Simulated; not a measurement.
# TaO3, PBE: a self-consistent calculation at fixed positions

Program: an electronic-structure code (development build), plane waves with its own PAW datasets. The system is an isolated atom, molecule or cluster in a periodic box.

## Input

Lengths are in Å, energies in eV and positions fractional. Keys for the starting density, mixing and convergence are left out.

```yaml
crystal:
  lattice:
    - [11.460815, 0.0, 0.0]
    - [0.0, 11.460815, 0.0]
    - [0.0, 0.0, 11.460815]
  atoms:
    - { symbol: Ta, position: [0.5, 0.5, 0.5], spin: 1.0 }
    - { symbol: O, position: [0.664494864, 0.5, 0.567577256], spin: 0.0 }
    - { symbol: O, position: [0.417752568, 0.642456731, 0.567577256], spin: 0.0 }
    - { symbol: O, position: [0.417752568, 0.357543269, 0.567577256], spin: 0.0 }
kpoints:
  mp_grid: { grid: [1, 1, 1], shift: [0.0, 0.0, 0.0] }
magnetization:
  spin_polarized: true
scf:
  occupations: { method: gaussian, width: 0.0564 }
hamiltonian:
  pseudopotentials: { kind: paw }
  xc: pbe
basis:
  ecutwfc: 420
```

## Result

- Free energy: -11628.4272 eV per cell, -2907.1068 eV per atom (its zero depends on the PAW datasets)
- Energy extrapolated to zero smearing: -11628.4272 eV per cell
- Valence electrons: 31
- k-points at the start of the run: 1
- Spin: collinear
- Total spin moment of the cell: about 1.0 μB

Electrons near each atom are the smooth valence density's integral over a sphere (radii in Å: Ta 1.40, O 0.95). The spheres may overlap, only waves up to 11 Å⁻¹ are summed, and the values aren't ionic charges. The spin moments are the program's own, from other spheres that don't overlap.

| Atom | Electrons | Spin moment, μB |
|---|---|---|
| Ta 1 | 11.05 | -0.11 |
| O 2 | 5.37 | 0.37 |
| O 3 | 5.37 | 0.38 |
| O 4 | 5.37 | 0.38 |

Long-wave Fourier components of the smooth valence density, as its integral over the cell times exp(-iG·r), in electrons:

| h k l | d, Å | Re | Im |
|---|---|---|---|
| 0 0 1 | 11.461 | -28.3 | 7.84 |
| 0 1 0 | 11.461 | -25.2 | 0.00 |
| 1 0 0 | 11.461 | -25.2 | -0.80 |
| 0 1 1 | 8.104 | 23.2 | -5.76 |
| 0 1 -1 | 8.104 | 23.2 | 5.76 |
| 1 0 1 | 8.104 | 23.5 | -5.05 |
| 1 0 -1 | 8.104 | 22.9 | 6.47 |
| 1 1 0 | 8.104 | 20.4 | -1.46 |
| 1 -1 0 | 8.104 | 20.4 | -1.46 |
| 1 1 1 | 6.617 | -18.3 | 5.33 |
| 1 1 -1 | 6.617 | -19.5 | -2.73 |
| 1 -1 1 | 6.617 | -18.3 | 5.33 |
| 1 -1 -1 | 6.617 | -19.5 | -2.73 |
| 0 0 2 | 5.730 | 21.4 | -13.1 |

This state isn't known to be the ground state.
